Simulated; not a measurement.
# Ag2P2Eu2, r2SCAN: a self-consistent calculation at fixed positions

Program: an electronic-structure code (development build), plane waves with its own PAW datasets. The cell is a slab in vacuum. It was generated, and needn't be a real material.

## Input

Lengths are in Å, energies in eV and positions fractional. Keys for the starting density, mixing and convergence are left out.

```yaml
crystal:
  lattice:
    - [4.370995, 0.0, 0.0]
    - [0.021954, 8.078772, 0.0]
    - [0.0, 0.0, 19.85578572]
  atoms:
    - { symbol: Ag, position: [0.389146, 0.785214, 0.42904474] }
    - { symbol: Ag, position: [0.874942, 0.226154, 0.48823432] }
    - { symbol: P, position: [0.467453, 0.22601, 0.42808681] }
    - { symbol: P, position: [0.872917, 0.730274, 0.4907797] }
    - { symbol: Eu, position: [0.470434, 0.012394, 0.56126705] }
    - { symbol: Eu, position: [0.48769, 0.477894, 0.57191319] }
kpoints:
  mp_grid: { grid: [4, 3, 1], shift: [0.5, 0.0, 0.0] }
magnetization:
  spin_polarized: false
scf:
  occupations: { method: fermi_dirac }
hamiltonian:
  pseudopotentials: { kind: paw }
  xc: r2scan
efield:
  axis: 3
  dipole_correction: true
  amplitude: 0.145
basis:
  ecutwfc: 500
```

## Result

- Free energy: -34268.8558 eV per cell, -5711.4760 eV per atom (its zero depends on the PAW datasets)
- Energy extrapolated to zero smearing: -34268.6608 eV per cell
- Valence electrons: 82
- k-points at the start of the run: 6
- Spin: not polarised

Electrons near each atom are the smooth valence density's integral over a sphere (radii in Å: Ag 1.40, P 1.39, Eu 1.40). The spheres may overlap, only waves up to 11 Å⁻¹ are summed, and the values aren't ionic charges.

| Atom | Electrons |
|---|---|
| Ag 1 | 17.96 |
| Ag 2 | 18.29 |
| P 3 | 4.43 |
| P 4 | 4.29 |
| Eu 5 | 14.66 |
| Eu 6 | 14.62 |

Long-wave Fourier components of the smooth valence density, as the integral over the cell of the density times exp(-iG·r), in electrons:

| h k l | d, Å | Re | Im |
|---|---|---|---|
| 0 0 1 | 19.856 | -75.5 | 1.47 |
| 0 0 2 | 9.928 | 58.2 | -2.27 |
| 0 1 0 | 8.079 | 6.80 | -3.69 |
| 0 1 1 | 7.483 | -0.80 | 1.50 |
| 0 1 -1 | 7.483 | -12.5 | 7.42 |
| 0 0 3 | 6.619 | -35.2 | 2.24 |
| 0 1 2 | 6.266 | -3.92 | -1.78 |
| 0 1 -2 | 6.266 | 16.4 | -11.6 |
| 0 1 3 | 5.120 | 6.38 | 4.72 |
| 0 1 -3 | 5.120 | -17.3 | 15.1 |
| 0 0 4 | 4.964 | 12.4 | -1.56 |
| 1 0 0 | 4.371 | -26.1 | -0.38 |
| 1 0 1 | 4.269 | 20.0 | -5.08 |
| 1 0 -1 | 4.269 | 24.7 | 3.43 |

This state isn't known to be the ground state. Spin polarisation was switched off, and a magnetic state may lie much lower.
